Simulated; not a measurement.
# Fe2Ag4Hf4, r2SCAN +U: a self-consistent calculation at fixed positions

Program: an electronic-structure code (development build), plane waves with its own PAW datasets. The cell is a known structure type with other elements put in, at an estimated volume. It was generated, and needn't be a real material.

## Input

Lengths are in Å, energies in eV and positions fractional. Keys for the starting density, mixing and convergence are left out.

```yaml
crystal:
  lattice:
    - [0.0, 4.139662, 0.0]
    - [5.225998, -2.069831, 0.0]
    - [-0.483566, 2.069831, -8.716333]
  atoms:
    - { symbol: Fe, position: [0.2715, 0.9142, 0.3712] }
    - { symbol: Fe, position: [0.7285, 0.0858, 0.6288] }
    - { symbol: Ag, position: [0.3537, 0.2705, 0.5631] }
    - { symbol: Ag, position: [0.6463, 0.7295, 0.4369] }
    - { symbol: Ag, position: [0.4951, 0.867, 0.8768] }
    - { symbol: Ag, position: [0.5049, 0.133, 0.1232] }
    - { symbol: Hf, position: [0.99902, 0.67164, 0.6736] }
    - { symbol: Hf, position: [0.00098, 0.32836, 0.3264] }
    - { symbol: Hf, position: [0.18866, 0.26872, 0.8914] }
    - { symbol: Hf, position: [0.81134, 0.73128, 0.1086] }
kpoints:
  mp_grid: { grid: [5, 4, 2], shift: [0.5, 0.5, 0.5] }
magnetization:
  spin_polarized: false
scf:
  occupations: { method: fermi_dirac, width: 0.0205 }
  lower_state_search: "off"
hamiltonian:
  pseudopotentials: { kind: paw }
  xc: r2scan
  hubbard:
    projectors: all-electron-ortho-atomic
    sites: [{ species: Fe, l: d, u_eff: 2.3 }]
basis:
  ecutwfc: 500
```

## Result

- Free energy: -102308.8702 eV per cell, -10230.8870 eV per atom (its zero depends on the PAW datasets)
- Energy extrapolated to zero smearing: -102308.8614 eV per cell
- Valence electrons: 212
- k-points at the start of the run: 20
- Spin: not polarised

Electrons near each atom are the smooth valence density's integral over a sphere (radii in Å: Fe 1.40, Ag 1.40, Hf 1.40). The spheres may overlap, only waves up to 11 Å⁻¹ are summed, and the values aren't ionic charges.

| Atom | Electrons |
|---|---|
| Fe 1 | 15.93 |
| Fe 2 | 15.93 |
| Ag 3 | 18.54 |
| Ag 4 | 18.54 |
| Ag 5 | 18.44 |
| Ag 6 | 18.44 |
| Hf 7 | 23.74 |
| Hf 8 | 23.74 |
| Hf 9 | 23.67 |
| Hf 10 | 23.67 |

Eigenvalues of the Hubbard occupation matrices (for one spin):

- Fe 1 3d: 0.41 0.55 0.83 0.85 0.87
- Fe 2 3d: 0.41 0.55 0.83 0.85 0.87

Long-wave Fourier components of the smooth valence density, as its integral over the cell times exp(-iG·r), in electrons:

| h k l | d, Å | Re | Im |
|---|---|---|---|
| 0 0 1 | 8.716 | -13.2 | 0.00 |
| 0 1 0 | 5.218 | 15.9 | 0.00 |
| 0 1 -1 | 4.590 | 8.72 | 0.00 |
| 0 1 1 | 4.372 | 7.17 | 0.00 |
| 0 0 2 | 4.358 | 5.57 | 0.00 |
| 1 0 0 | 3.774 | 4.18 | 0.00 |
| 1 -1 1 | 3.774 | 4.19 | 0.00 |
| 1 -1 0 | 3.741 | 4.91 | 0.00 |
| 1 0 1 | 3.741 | 4.92 | 0.00 |
| 0 1 -2 | 3.440 | -4.80 | 0.00 |
| 0 1 2 | 3.257 | 16.6 | 0.00 |
| 1 0 -1 | 3.239 | -20.6 | 0.00 |
| 1 -1 2 | 3.239 | -20.6 | 0.00 |
| 1 0 2 | 3.179 | 12.7 | 0.00 |

A later search on this cell and these settings reached a state 3.5 meV per atom lower, so the state above isn't the ground state.
